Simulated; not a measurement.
# SrFeO2, PBE +U: a self-consistent calculation at fixed positions

Program: an electronic-structure code (development build), plane waves with its own PAW datasets. The cell is strained, with displaced atoms. It was generated, and needn't be a real material.

## Input

Lengths are in Å, energies in eV and positions fractional. Keys for the starting density, mixing and convergence are left out.

```yaml
crystal:
  lattice:
    - [4.098213, -3.9e-05, -0.081281]
    - [-3.9e-05, 4.058192, -0.004934]
    - [-0.070767, -0.004295, 3.533871]
  atoms:
    - { symbol: Sr, position: [0.48134, 0.487837, 0.490715] }
    - { symbol: Fe, position: [0.007172, 0.996035, 0.003904] }
    - { symbol: O, position: [0.474365, 0.006631, 0.992609] }
    - { symbol: O, position: [0.992115, 0.476061, 0.003012] }
kpoints:
  mp_grid: { grid: [5, 5, 5], shift: [0.0, 0.5, 0.5] }
magnetization:
  spin_polarized: true
scf:
  occupations: { method: gaussian, width: 0.0115 }
hamiltonian:
  pseudopotentials: { kind: paw }
  xc: pbe
  hubbard:
    projectors: all-electron-ortho-atomic
    sites: [{ species: Fe, l: d, u_eff: 4.5 }]
    double_counting: amf
basis:
  ecutwfc: 420
```

## Result

- Free energy: -9164.3858 eV per cell, -2291.0965 eV per atom (its zero depends on the PAW datasets)
- Energy extrapolated to zero smearing: -9164.3858 eV per cell
- Valence electrons: 38
- k-points at the start of the run: 63
- Spin: collinear
- Total spin moment of the cell: about 0.0 μB

Electrons near each atom are the smooth valence density's integral over a sphere (radii in Å: Sr 1.40, Fe 1.40, O 0.95). The spheres may overlap, only waves up to 11 Å⁻¹ are summed, and the values aren't ionic charges. The spin moments are the program's own, from other spheres that don't overlap.

| Atom | Electrons | Spin moment, μB |
|---|---|---|
| Sr 1 | 8.08 | 0.00 |
| Fe 2 | 15.64 | 0.00 |
| O 3 | 5.66 | 0.05 |
| O 4 | 5.66 | -0.05 |

Eigenvalues of the Hubbard occupation matrices (spin up; spin down):

- Fe 2 3d: 0.05 0.20 0.93 0.99 1.00; 0.05 0.20 0.93 0.99 1.00

Long-wave Fourier components of the smooth valence density, as its integral over the cell times exp(-iG·r), in electrons:

| h k l | d, Å | Re | Im |
|---|---|---|---|
| 1 0 0 | 4.096 | 6.72 | -1.93 |
| 0 1 0 | 4.058 | 6.70 | -1.18 |
| 0 0 1 | 3.532 | 16.7 | -0.49 |
| 1 -1 0 | 2.883 | 6.75 | -1.06 |
| 1 1 0 | 2.883 | 6.70 | -0.82 |
| 1 0 -1 | 2.729 | 14.8 | -0.17 |
| 0 1 -1 | 2.667 | 14.5 | -0.47 |
| 0 1 1 | 2.661 | 14.5 | 0.02 |
| 1 0 1 | 2.623 | 14.3 | -0.77 |
| 1 1 -1 | 2.267 | -0.62 | -1.40 |
| 1 -1 -1 | 2.263 | -0.67 | -0.64 |
| 1 -1 1 | 2.205 | -0.45 | -1.59 |
| 1 1 1 | 2.201 | -0.37 | -2.30 |
| 2 0 0 | 2.048 | 17.1 | 1.08 |

This state isn't known to be the ground state.
